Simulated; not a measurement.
# Sr2Zn4, LDA: a self-consistent calculation at fixed positions

Program: an electronic-structure code (development build), plane waves with its own PAW datasets. The cell matches entry 2310343 of the Crystallography Open Database, at 1.036 times its volume per atom.

## Input

Lengths are in Å, energies in eV and positions fractional. Keys for the starting density, mixing and convergence are left out.

```yaml
crystal:
  lattice:
    - [-2.41786639, 3.94376826, 3.95641665]
    - [2.41786639, -3.94376826, 3.95641665]
    - [2.41786639, 3.94376826, -3.95641665]
  atoms:
    - { symbol: Sr, position: [0.302, 0.052, 0.25] }
    - { symbol: Sr, position: [0.698, 0.948, 0.75] }
    - { symbol: Zn, position: [0.274, 0.335, 0.939] }
    - { symbol: Zn, position: [0.896, 0.335, 0.561] }
    - { symbol: Zn, position: [0.726, 0.665, 0.061] }
    - { symbol: Zn, position: [0.104, 0.665, 0.439] }
kpoints:
  mp_grid: { grid: [3, 4, 5], shift: [0.0, 0.5, 0.0] }
magnetization:
  spin_polarized: false
scf:
  occupations: { method: fermi_dirac, width: 0.0362 }
  lower_state_search: "off"
hamiltonian:
  pseudopotentials: { kind: paw }
  xc: lda
basis:
  ecutwfc: 420
```

## Result

- Free energy: -19874.6464 eV per cell, -3312.4411 eV per atom (its zero depends on the PAW datasets)
- Energy extrapolated to zero smearing: -19874.6394 eV per cell
- Valence electrons: 68
- k-points at the start of the run: 30
- Spin: not polarised

Electrons near each atom are the smooth valence density's integral over a sphere (radii in Å: Sr 1.40, Zn 1.40). The spheres may overlap, only waves up to 11 Å⁻¹ are summed, and the values aren't ionic charges.

| Atom | Electrons |
|---|---|
| Sr 1 | 8.00 |
| Sr 2 | 8.00 |
| Zn 3 | 11.12 |
| Zn 4 | 11.12 |
| Zn 5 | 11.12 |
| Zn 6 | 11.12 |

Long-wave Fourier components of the smooth valence density, as its integral over the cell times exp(-iG·r), in electrons:

| h k l | d, Å | Re | Im |
|---|---|---|---|
| 0 1 -1 | 5.586 | -8.94 | 0.00 |
| 1 0 0 | 5.586 | 8.94 | 0.00 |
| 0 1 0 | 4.126 | -8.10 | 0.00 |
| 1 0 -1 | 4.126 | -8.11 | 0.00 |
| 1 1 -1 | 3.956 | -8.93 | 0.00 |
| 1 -1 1 | 3.944 | 15.7 | 0.00 |
| 0 2 -1 | 2.855 | 16.0 | 0.00 |
| 1 1 0 | 2.855 | -16.0 | 0.00 |
| 1 1 -2 | 2.855 | 16.0 | 0.00 |
| 2 0 -1 | 2.855 | -16.0 | 0.00 |
| 0 1 -2 | 2.851 | -20.2 | 0.00 |
| 1 0 1 | 2.851 | -20.2 | 0.00 |
| 1 -2 1 | 2.851 | -20.2 | 0.00 |
| 2 -1 0 | 2.851 | -20.2 | 0.00 |

This state isn't known to be the ground state.
